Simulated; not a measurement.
# Ag2Sc2O4, a composed functional: a self-consistent calculation at fixed positions

Program: an electronic-structure code (development build), plane waves with its own PAW datasets. The cell matches entry 1509495 of the Crystallography Open Database, at 0.995 times its volume per atom.

## Input

Lengths are in Å, energies in eV and positions fractional. Keys for the starting density, mixing and convergence are left out.

```yaml
crystal:
  lattice:
    - [1.612466, 2.792872, 0.0]
    - [-1.612466, 2.792872, 0.0]
    - [0.0, 0.0, 12.355388]
  atoms:
    - { symbol: Ag, position: [0.3333, 0.3334, 0.25] }
    - { symbol: Ag, position: [0.6666, 0.6667, 0.75] }
    - { symbol: Sc, position: [0.0, 0.0, 0.0] }
    - { symbol: Sc, position: [0.0, 0.0, 0.5] }
    - { symbol: O, position: [0.3333, 0.3334, 0.0818] }
    - { symbol: O, position: [0.6666, 0.6667, 0.5818] }
    - { symbol: O, position: [0.3333, 0.3334, 0.4182] }
    - { symbol: O, position: [0.6667, 0.6667, 0.9182] }
kpoints:
  mp_grid: { grid: [6, 6, 2], shift: [0.0, 0.0, 0.5] }
magnetization:
  spin_polarized: false
scf:
  occupations: { method: gaussian, width: 0.0304 }
  lower_state_search: "off"
hamiltonian:
  pseudopotentials: { kind: paw }
  xc: { exchange: slater, correlation: pbe }
basis:
  ecutwfc: 420
```

## Result

- Free energy: -21141.3298 eV per cell, -2642.6662 eV per atom (its zero depends on the PAW datasets)
- Energy extrapolated to zero smearing: -21141.3298 eV per cell
- Valence electrons: 84
- k-points at the start of the run: 36
- Spin: not polarised

Electrons near each atom are the smooth valence density's integral over a sphere (radii in Å: Ag 1.40, Sc 1.40, O 0.95). The spheres may overlap, only waves up to 11 Å⁻¹ are summed, and the values aren't ionic charges.

| Atom | Electrons |
|---|---|
| Ag 1 | 18.06 |
| Ag 2 | 18.06 |
| Sc 3 | 10.08 |
| Sc 4 | 10.08 |
| O 5 | 5.65 |
| O 6 | 5.65 |
| O 7 | 5.65 |
| O 8 | 5.65 |

Long-wave Fourier components of the smooth valence density, as the integral over the cell of the density times exp(-iG·r), in electrons:

| h k l | d, Å | Re | Im |
|---|---|---|---|
| 0 0 2 | 6.178 | -3.79 | 0.00 |
| 0 0 4 | 3.089 | 30.3 | 0.00 |
| 0 1 0 | 2.793 | -8.60 | 0.01 |
| 1 0 0 | 2.793 | -8.60 | -0.01 |
| 1 1 0 | 2.793 | -8.59 | 0.00 |
| 1 0 1 | 2.724 | -27.2 | -0.01 |
| 1 0 -1 | 2.724 | 27.2 | 0.01 |
| 0 1 1 | 2.724 | -27.2 | 0.01 |
| 0 1 -1 | 2.724 | 27.2 | -0.01 |
| 1 1 1 | 2.724 | 27.2 | 0.00 |
| 1 1 -1 | 2.724 | -27.2 | 0.00 |
| 1 0 2 | 2.545 | 17.7 | 0.00 |
| 1 0 -2 | 2.545 | 17.7 | 0.00 |
| 0 1 2 | 2.545 | 17.7 | 0.00 |

This state isn't known to be the ground state.
